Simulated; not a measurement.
# Li4Zn2Sn2Se8, a composed functional: a self-consistent calculation at fixed positions

Program: an electronic-structure code (development build), plane waves with its own PAW datasets. The cell is a slab in vacuum. It was generated, and needn't be a real material.

## Input

Lengths are in Å, energies in eV and positions fractional. Keys for the starting density, mixing and convergence are left out.

```yaml
crystal:
  lattice:
    - [10.69206, 0.0, 0.0]
    - [-4.398024, 8.816803, 0.0]
    - [0.0, 0.0, 20.85355356]
  atoms:
    - { symbol: Li, position: [0.694808, 0.136195, 0.44168254] }
    - { symbol: Li, position: [0.37447, 0.543792, 0.57275189] }
    - { symbol: Li, position: [0.024355, 0.522533, 0.48921346] }
    - { symbol: Li, position: [0.413622, 0.276405, 0.42041282] }
    - { symbol: Zn, position: [0.623525, 0.369872, 0.58927708] }
    - { symbol: Zn, position: [0.062355, 0.15582, 0.51335357] }
    - { symbol: Sn, position: [0.743528, 0.741632, 0.47242921] }
    - { symbol: Sn, position: [0.329181, 0.966429, 0.52286509] }
    - { symbol: Se, position: [0.875096, 0.489008, 0.59239561] }
    - { symbol: Se, position: [0.217898, 0.071871, 0.47834532] }
    - { symbol: Se, position: [0.590376, 0.129509, 0.53922585] }
    - { symbol: Se, position: [0.899241, 0.595801, 0.40760439] }
    - { symbol: Se, position: [0.266062, 0.684037, 0.49620528] }
    - { symbol: Se, position: [0.839635, 0.888814, 0.55547559] }
    - { symbol: Se, position: [0.552716, 0.497484, 0.50447182] }
    - { symbol: Se, position: [0.910711, 0.230527, 0.45216117] }
kpoints:
  mp_grid: { grid: [2, 2, 1], shift: [0.0, 0.0, 0.0] }
magnetization:
  spin_polarized: false
scf:
  occupations: { method: fermi_dirac }
  lower_state_search: "off"
hamiltonian:
  pseudopotentials: { kind: paw }
  xc: { exchange: rpbe, correlation: none }
efield:
  axis: 3
  dipole_correction: true
basis:
  ecutwfc: 420
```

## Result

- Free energy: -62744.7789 eV per cell, -3921.5487 eV per atom (its zero depends on the PAW datasets)
- Energy extrapolated to zero smearing: -62744.5975 eV per cell
- Valence electrons: 192
- k-points at the start of the run: 4
- Spin: not polarised

Electrons near each atom are the smooth valence density's integral over a sphere (radii in Å: Li 1.40, Zn 1.40, Sn 1.40, Se 1.40). The spheres may overlap, only waves up to 11 Å⁻¹ are summed, and the values aren't ionic charges.

| Atom | Electrons |
|---|---|
| Li 1 | 3.08 |
| Li 2 | 2.40 |
| Li 3 | 2.85 |
| Li 4 | 2.44 |
| Zn 5 | 11.16 |
| Zn 6 | 11.13 |
| Sn 7 | 12.42 |
| Sn 8 | 12.53 |
| Se 9 | 14.82 |
| Se 10 | 15.49 |
| Se 11 | 15.01 |
| Se 12 | 14.72 |
| Se 13 | 14.93 |
| Se 14 | 15.15 |
| Se 15 | 15.13 |
| Se 16 | 15.01 |

Long-wave Fourier components of the smooth valence density, as the integral over the cell of the density times exp(-iG·r), in electrons:

| h k l | d, Å | Re | Im |
|---|---|---|---|
| 0 0 1 | 20.854 | -179 | 8.04 |
| 0 0 2 | 10.427 | 146 | -13.6 |
| 1 0 0 | 9.568 | 12.4 | 28.6 |
| 0 1 0 | 8.817 | -5.19 | -7.02 |
| 1 -1 0 | 8.702 | -1.82 | -33.0 |
| 1 0 1 | 8.696 | -16.0 | -32.3 |
| 1 0 -1 | 8.696 | -2.78 | -12.9 |
| 0 1 1 | 8.121 | 5.03 | 5.96 |
| 0 1 -1 | 8.121 | -3.88 | 6.94 |
| 1 -1 1 | 8.031 | 4.49 | 24.8 |
| 1 -1 -1 | 8.031 | -5.46 | 30.5 |
| 1 0 2 | 7.050 | 12.8 | 24.1 |
| 1 0 -2 | 7.050 | -9.48 | -10.3 |
| 0 0 3 | 6.951 | -101 | 15.3 |

This state isn't known to be the ground state.
